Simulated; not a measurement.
# SSr2OsO6, PBE: a self-consistent calculation at fixed positions

Program: an electronic-structure code (development build), plane waves with its own PAW datasets. The cell is a known structure type with other elements put in, at an estimated volume. It was generated, and needn't be a real material.

## Input

Lengths are in Å, energies in eV and positions fractional. Keys for the starting density, mixing and convergence are left out.

```yaml
crystal:
  lattice:
    - [0.0, 4.00242, 4.00242]
    - [4.00242, 0.0, 4.00242]
    - [4.00242, 4.00242, 0.0]
  atoms:
    - { symbol: S, position: [0.5, 0.5, 0.5] }
    - { symbol: Sr, position: [0.25, 0.25, 0.25] }
    - { symbol: Sr, position: [0.75, 0.75, 0.75] }
    - { symbol: Os, position: [0.0, 0.0, 0.0] }
    - { symbol: O, position: [0.767, 0.233, 0.233] }
    - { symbol: O, position: [0.233, 0.767, 0.233] }
    - { symbol: O, position: [0.233, 0.767, 0.767] }
    - { symbol: O, position: [0.767, 0.233, 0.767] }
    - { symbol: O, position: [0.233, 0.233, 0.767] }
    - { symbol: O, position: [0.767, 0.767, 0.233] }
kpoints:
  mp_grid: { grid: [4, 4, 4], shift: [0.0, 0.0, 0.0] }
magnetization:
  spin_polarized: false
scf:
  occupations: { method: fermi_dirac }
  lower_state_search: "off"
hamiltonian:
  pseudopotentials: { kind: paw }
  xc: pbe
basis:
  ecutwfc: 420
```

## Result

- Free energy: -22777.5508 eV per cell, -2277.7551 eV per atom (its zero depends on the PAW datasets)
- Energy extrapolated to zero smearing: -22777.4518 eV per cell
- Valence electrons: 78
- k-points at the start of the run: 8
- Spin: not polarised

Electrons near each atom are the smooth valence density's integral over a sphere (radii in Å: S 1.32, Sr 1.40, Os 1.40, O 0.95). The spheres may overlap, only waves up to 11 Å⁻¹ are summed, and the values aren't ionic charges.

| Atom | Electrons |
|---|---|
| S 1 | 5.05 |
| Sr 2 | 8.00 |
| Sr 3 | 8.00 |
| Os 4 | 16.50 |
| O 5 | 5.72 |
| O 6 | 5.72 |
| O 7 | 5.72 |
| O 8 | 5.72 |
| O 9 | 5.72 |
| O 10 | 5.72 |

Long-wave Fourier components of the smooth valence density, as its integral over the cell times exp(-iG·r), in electrons:

| h k l | d, Å | Re | Im |
|---|---|---|---|
| 0 0 1 | 4.622 | 11.5 | 0.00 |
| 0 1 0 | 4.622 | 11.5 | 0.00 |
| 1 0 0 | 4.622 | 11.5 | 0.00 |
| 1 1 1 | 4.622 | 11.5 | 0.00 |
| 0 1 1 | 4.002 | 12.9 | 0.00 |
| 1 0 1 | 4.002 | 12.9 | 0.00 |
| 1 1 0 | 4.002 | 12.9 | 0.00 |
| 0 1 -1 | 2.830 | 10.9 | 0.00 |
| 1 0 -1 | 2.830 | 10.9 | 0.00 |
| 1 1 2 | 2.830 | 10.9 | 0.00 |
| 1 2 1 | 2.830 | 10.9 | 0.00 |
| 1 -1 0 | 2.830 | 10.9 | 0.00 |
| 2 1 1 | 2.830 | 10.9 | 0.00 |
| 0 1 2 | 2.414 | 4.62 | 0.00 |

This state isn't known to be the ground state.
